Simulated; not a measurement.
# NiF6Pt, RPBE: a self-consistent calculation at fixed positions

Program: an electronic-structure code (development build), plane waves with its own PAW datasets. The cell is disordered. It was generated, and needn't be a real material.

## Input

Lengths are in Å, energies in eV and positions fractional. Keys for the starting density, mixing and convergence are left out.

```yaml
crystal:
  lattice:
    - [4.329488, -0.034754, -1.082141]
    - [0.643326, 4.242768, -0.101991]
    - [-0.167841, 0.227371, 5.295339]
  atoms:
    - { symbol: Ni, position: [0.409528, 0.217132, 0.655315] }
    - { symbol: F, position: [0.690383, 0.685678, 0.795482] }
    - { symbol: F, position: [0.957932, 0.283733, 0.833325] }
    - { symbol: F, position: [0.254325, 0.241852, 0.175452] }
    - { symbol: F, position: [0.65549, 0.28242, 0.121506] }
    - { symbol: F, position: [0.462172, 0.716966, 0.071316] }
    - { symbol: F, position: [0.098385, 0.816552, 0.77792] }
    - { symbol: Pt, position: [0.023879, 0.77466, 0.292214] }
kpoints:
  mp_grid: { grid: [4, 4, 4], shift: [0.0, 0.0, 0.0] }
magnetization:
  spin_polarized: false
scf:
  occupations: { method: fermi_dirac }
  lower_state_search: "off"
hamiltonian:
  pseudopotentials: { kind: paw }
  xc: rpbe
basis:
  ecutwfc: 420
```

## Result

- Free energy: -23223.8581 eV per cell, -2902.9823 eV per atom (its zero depends on the PAW datasets)
- Energy extrapolated to zero smearing: -23223.5574 eV per cell
- Valence electrons: 78
- k-points at the start of the run: 36
- Spin: not polarised

Electrons near each atom are the smooth valence density's integral over a sphere (radii in Å: Ni 1.38, F 0.96, Pt 1.40). The spheres may overlap, only waves up to 11 Å⁻¹ are summed, and the values aren't ionic charges.

| Atom | Electrons |
|---|---|
| Ni 1 | 16.61 |
| F 2 | 6.52 |
| F 3 | 6.52 |
| F 4 | 6.52 |
| F 5 | 6.52 |
| F 6 | 6.51 |
| F 7 | 6.51 |
| Pt 8 | 16.24 |

Long-wave Fourier components of the smooth valence density, as its integral over the cell times exp(-iG·r), in electrons:

| h k l | d, Å | Re | Im |
|---|---|---|---|
| 0 0 1 | 5.093 | 6.61 | 4.06 |
| 1 0 0 | 4.242 | -0.25 | -8.95 |
| 0 1 0 | 4.242 | 1.82 | -2.35 |
| 1 0 -1 | 3.824 | 0.09 | 16.2 |
| 0 1 1 | 3.353 | 6.13 | 3.41 |
| 1 1 0 | 3.259 | -3.15 | 11.2 |
| 0 1 -1 | 3.173 | -14.9 | 1.89 |
| 1 1 -1 | 2.987 | 0.83 | -4.84 |
| 1 0 1 | 2.889 | -1.28 | -2.23 |
| 1 -1 0 | 2.793 | 7.74 | -21.7 |
| 1 -1 -1 | 2.713 | -3.83 | 8.83 |
| 1 1 1 | 2.554 | 12.3 | -21.4 |
| 0 0 2 | 2.547 | -23.3 | -11.0 |
| 1 0 -2 | 2.514 | -2.48 | -20.9 |

This state isn't known to be the ground state.
